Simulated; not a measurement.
# O, a composed functional: a self-consistent calculation at fixed positions

Program: an electronic-structure code (development build), plane waves with its own PAW datasets. The system is an isolated atom, molecule or cluster in a periodic box.

## Input

Lengths are in Å, energies in eV and positions fractional. Keys for the starting density, mixing and convergence are left out.

```yaml
crystal:
  lattice:
    - [9.712217, 0.0, 0.0]
    - [0.0, 8.879305, 0.0]
    - [0.0, 0.0, 8.740529]
  atoms:
    - { symbol: O, position: [0.536856, 0.590103, 0.421482] }
kpoints:
  mp_grid: { grid: [1, 1, 1], shift: [0.0, 0.0, 0.0] }
magnetization:
  spin_polarized: false
scf:
  occupations: { method: fermi_dirac }
  lower_state_search: "off"
hamiltonian:
  pseudopotentials: { kind: paw }
  xc: { exchange: pbe, correlation: lda }
basis:
  ecutwfc: 420
```

## Result

- Free energy: -568.5562 eV per cell, -568.5562 eV per atom (its zero depends on the PAW datasets)
- Energy extrapolated to zero smearing: -568.3653 eV per cell
- Valence electrons: 6
- k-points at the start of the run: 1
- Spin: not polarised

Electrons near each atom are the smooth valence density's integral over a sphere (radii in Å: O 0.95). The spheres may overlap, only waves up to 11 Å⁻¹ are summed, and the values aren't ionic charges.

| Atom | Electrons |
|---|---|
| O 1 | 5.00 |

Long-wave Fourier components of the smooth valence density, as its integral over the cell times exp(-iG·r), in electrons:

| h k l | d, Å | Re | Im |
|---|---|---|---|
| 1 0 0 | 9.712 | -5.62 | 1.33 |
| 0 1 0 | 8.879 | -4.84 | 3.08 |
| 0 0 1 | 8.741 | -5.05 | -2.71 |
| 1 1 0 | 6.553 | 3.86 | -3.96 |
| 1 -1 0 | 6.553 | 5.22 | 1.82 |
| 1 0 1 | 6.497 | 5.33 | 1.43 |
| 1 0 -1 | 6.497 | 4.13 | -3.66 |
| 0 1 1 | 6.229 | 5.47 | -0.40 |
| 0 1 -1 | 6.229 | 2.68 | -4.78 |
| 1 1 1 | 5.243 | -5.05 | 1.58 |
| 1 1 -1 | 5.243 | -1.46 | 5.08 |
| 1 -1 1 | 5.243 | -3.58 | -3.89 |
| 1 -1 -1 | 5.243 | -5.22 | 0.84 |
| 2 0 0 | 4.856 | 4.64 | -2.32 |

This state isn't known to be the ground state.
